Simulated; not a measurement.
# FeSnAg2S4, r2SCAN: a self-consistent calculation at fixed positions

Program: an electronic-structure code (development build), plane waves with its own PAW datasets. The cell is strained, with displaced atoms. It was generated, and needn't be a real material.

## Input

Lengths are in Å, energies in eV and positions fractional. Keys for the starting density, mixing and convergence are left out.

```yaml
crystal:
  lattice:
    - [-0.056346, 5.794459, 0.272371]
    - [5.60322, -0.056346, -0.07662]
    - [2.846586, 2.609023, -5.480848]
  atoms:
    - { symbol: Fe, position: [0.992645, 0.013904, 0.977616] }
    - { symbol: Sn, position: [0.5212, 0.487769, 0.00098] }
    - { symbol: Ag, position: [0.225326, 0.771392, 0.508633] }
    - { symbol: Ag, position: [0.734316, 0.247913, 0.48355] }
    - { symbol: S, position: [0.351876, 0.369105, 0.753358] }
    - { symbol: S, position: [0.62051, 0.097633, 0.289102] }
    - { symbol: S, position: [0.920247, 0.860241, 0.718061] }
    - { symbol: S, position: [0.12632, 0.645635, 0.247268] }
kpoints:
  mp_grid: { grid: [4, 4, 3], shift: [0.5, 0.5, 0.5] }
magnetization:
  spin_polarized: false
scf:
  occupations: { method: cold, width: 0.0147 }
  lower_state_search: "off"
hamiltonian:
  pseudopotentials: { kind: paw }
  xc: r2scan
basis:
  ecutwfc: 500
```

## Result

- Free energy: -29353.7395 eV per cell, -3669.2174 eV per atom (its zero depends on the PAW datasets)
- Energy extrapolated to zero smearing: -29353.7395 eV per cell
- Valence electrons: 92
- k-points at the start of the run: 24
- Spin: not polarised

Electrons near each atom are the smooth valence density's integral over a sphere (radii in Å: Fe 1.40, Sn 1.40, Ag 1.40, S 1.32). The spheres may overlap, only waves up to 11 Å⁻¹ are summed, and the values aren't ionic charges.

| Atom | Electrons |
|---|---|
| Fe 1 | 15.25 |
| Sn 2 | 12.16 |
| Ag 3 | 18.55 |
| Ag 4 | 18.32 |
| S 5 | 5.37 |
| S 6 | 5.66 |
| S 7 | 5.65 |
| S 8 | 5.30 |

Long-wave Fourier components of the smooth valence density, as its integral over the cell times exp(-iG·r), in electrons:

| h k l | d, Å | Re | Im |
|---|---|---|---|
| 0 0 1 | 5.559 | -9.46 | 1.14 |
| 1 0 0 | 5.332 | 5.01 | 0.56 |
| 0 1 1 | 5.054 | -2.68 | -0.92 |
| 0 1 0 | 4.952 | 6.01 | -1.06 |
| 1 0 1 | 4.940 | 5.69 | 4.12 |
| 1 -1 0 | 4.057 | -6.92 | -6.91 |
| 1 1 1 | 3.985 | -6.70 | -3.32 |
| 1 -1 -1 | 3.416 | 46.8 | -9.80 |
| 1 1 0 | 3.312 | 47.4 | 12.9 |
| 1 0 -1 | 3.260 | -0.45 | -2.09 |
| 1 1 2 | 3.170 | 45.2 | -6.08 |
| 1 -1 1 | 3.154 | 45.9 | 18.0 |
| 0 1 2 | 3.127 | 10.7 | 1.28 |
| 0 1 -1 | 3.055 | 1.75 | -2.66 |

This state isn't known to be the ground state.
